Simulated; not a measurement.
# Ir4Cm2, PBE: a self-consistent calculation at fixed positions

Program: an electronic-structure code (development build), plane waves with its own PAW datasets. The cell is strained, with displaced atoms. It was generated, and needn't be a real material.

## Input

Lengths are in Å, energies in eV and positions fractional. Keys for the starting density, mixing and convergence are left out.

```yaml
crystal:
  lattice:
    - [-0.017153, 3.828008, 4.002324]
    - [3.90152, -0.034217, 4.019388]
    - [3.709852, 3.653404, 0.157451]
  atoms:
    - { symbol: Ir, position: [0.610349, 0.651579, 0.623743], spin: 1.0 }
    - { symbol: Ir, position: [0.164734, 0.569177, 0.58859], spin: -1.0 }
    - { symbol: Ir, position: [0.645336, 0.570666, 0.095231], spin: 1.0 }
    - { symbol: Ir, position: [0.59199, 0.135132, 0.657933], spin: -1.0 }
    - { symbol: Cm, position: [0.027551, 0.045818, 0.970426], spin: 7.0 }
    - { symbol: Cm, position: [0.273659, 0.293894, 0.23531], spin: -7.0 }
kpoints:
  mp_grid: { grid: [4, 4, 4], shift: [0.0, 0.5, 0.0] }
magnetization:
  spin_polarized: true
scf:
  occupations: { method: cold, width: 0.043 }
hamiltonian:
  pseudopotentials: { kind: paw }
  xc: pbe
basis:
  ecutwfc: 420
```

## Result

- Free energy: -80131.4788 eV per cell, -13355.2465 eV per atom (its zero depends on the PAW datasets)
- Energy extrapolated to zero smearing: -80131.4791 eV per cell
- Valence electrons: 104
- k-points at the start of the run: 32
- Spin: collinear
- Total spin moment of the cell: about 0.0 μB

Electrons near each atom are the smooth valence density's integral over a sphere (radii in Å: Ir 1.40, Cm 1.40). The spheres may overlap, only waves up to 11 Å⁻¹ are summed, and the values aren't ionic charges. The spin moments are the program's own, from other spheres that don't overlap.

| Atom | Electrons | Spin moment, μB |
|---|---|---|
| Ir 1 | 16.14 | 0.03 |
| Ir 2 | 16.29 | -0.02 |
| Ir 3 | 16.31 | 0.00 |
| Ir 4 | 16.17 | -0.02 |
| Cm 5 | 15.59 | 6.45 |
| Cm 6 | 15.66 | -6.33 |

Long-wave Fourier components of the smooth valence density, as its integral over the cell times exp(-iG·r), in electrons:

| h k l | d, Å | Re | Im |
|---|---|---|---|
| 0 1 0 | 4.518 | -13.9 | -4.35 |
| 1 0 0 | 4.494 | -11.6 | -0.51 |
| 1 1 1 | 4.457 | 6.20 | -15.3 |
| 0 0 1 | 4.223 | -2.82 | 9.01 |
| 1 1 0 | 3.927 | -1.54 | -0.26 |
| 0 1 1 | 3.807 | 1.99 | 1.00 |
| 1 0 1 | 3.752 | 0.76 | 0.86 |
| 1 2 1 | 2.799 | 10.4 | 5.61 |
| 2 1 1 | 2.766 | 15.1 | -5.06 |
| 1 -1 0 | 2.751 | 17.8 | 3.04 |
| 1 0 -1 | 2.672 | 16.5 | 6.15 |
| 0 1 -1 | 2.662 | 15.1 | -9.88 |
| 1 1 2 | 2.600 | 15.7 | -4.63 |
| 2 2 1 | 2.395 | 10.4 | -22.6 |

This state isn't known to be the ground state. An open f shell has many self-consistent states, and a run often ends in a higher one.
